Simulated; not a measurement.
# Ga2AgS4, RPBE with spin-orbit coupling: a self-consistent calculation at fixed positions

Program: an electronic-structure code (development build), plane waves with its own PAW datasets. The cell is a known structure type with other elements put in, then strained and with its atoms displaced. It was generated, and needn't be a real material.

## Input

Lengths are in Å, energies in eV and positions fractional. Keys for the starting density, mixing and convergence are left out.

```yaml
crystal:
  lattice:
    - [-0.034237, 5.57189, -0.07407]
    - [5.453926, -0.034237, 0.060061]
    - [2.655589, 2.835736, -5.077793]
  atoms:
    - { symbol: Ga, position: [0.53985, 0.462408, 0.980676] }
    - { symbol: Ga, position: [0.746399, 0.262894, 0.505833] }
    - { symbol: Ag, position: [0.993567, 0.007176, 0.012175] }
    - { symbol: S, position: [0.394485, 0.410012, 0.724388] }
    - { symbol: S, position: [0.59737, 0.120295, 0.274839] }
    - { symbol: S, position: [0.854062, 0.876949, 0.747987] }
    - { symbol: S, position: [0.117725, 0.588629, 0.300408] }
kpoints:
  mp_grid: { grid: [4, 4, 4], shift: [0.0, 0.0, 0.5] }
magnetization:
  noncollinear: true
  spin_orbit: true
scf:
  occupations: { method: cold, width: 0.2839 }
hamiltonian:
  pseudopotentials: { kind: paw_fr }
  xc: rpbe
basis:
  ecutwfc: 420
```

## Result

- Free energy: -18802.7589 eV per cell, -2686.1084 eV per atom (its zero depends on the PAW datasets)
- Energy extrapolated to zero smearing: -18802.7631 eV per cell
- Valence electrons: 69
- k-points at the start of the run: 32
- Spin: spinor wavefunctions, with every site's spin moment under 0.01 μB

Electrons near each atom are the smooth valence density's integral over a sphere (radii in Å: Ga 1.40, Ag 1.40, S 1.32). The spheres may overlap, only waves up to 11 Å⁻¹ are summed, and the values aren't ionic charges.

| Atom | Electrons |
|---|---|
| Ga 1 | 12.26 |
| Ga 2 | 12.43 |
| Ag 3 | 18.15 |
| S 4 | 5.44 |
| S 5 | 5.43 |
| S 6 | 5.36 |
| S 7 | 5.31 |

Long-wave Fourier components of the smooth valence density, as its integral over the cell times exp(-iG·r), in electrons:

| h k l | d, Å | Re | Im |
|---|---|---|---|
| 0 0 1 | 5.069 | 13.1 | 0.70 |
| 1 0 1 | 4.937 | 3.91 | -9.50 |
| 0 1 0 | 4.846 | 3.32 | -14.1 |
| 1 0 0 | 4.828 | 4.03 | 14.5 |
| 0 1 1 | 4.760 | 6.61 | 5.02 |
| 1 -1 0 | 3.920 | 13.5 | -3.51 |
| 1 1 1 | 3.873 | 14.6 | 1.09 |
| 1 -1 1 | 3.153 | 31.1 | 8.45 |
| 1 1 2 | 3.082 | 29.8 | -12.0 |
| 1 1 0 | 3.073 | 30.4 | 9.87 |
| 1 -1 -1 | 3.051 | 30.4 | -12.5 |
| 1 0 2 | 2.923 | 4.90 | 7.99 |
| 0 1 -1 | 2.900 | 5.51 | 8.23 |
| 1 0 -1 | 2.856 | 5.04 | -3.35 |

This state isn't known to be the ground state.
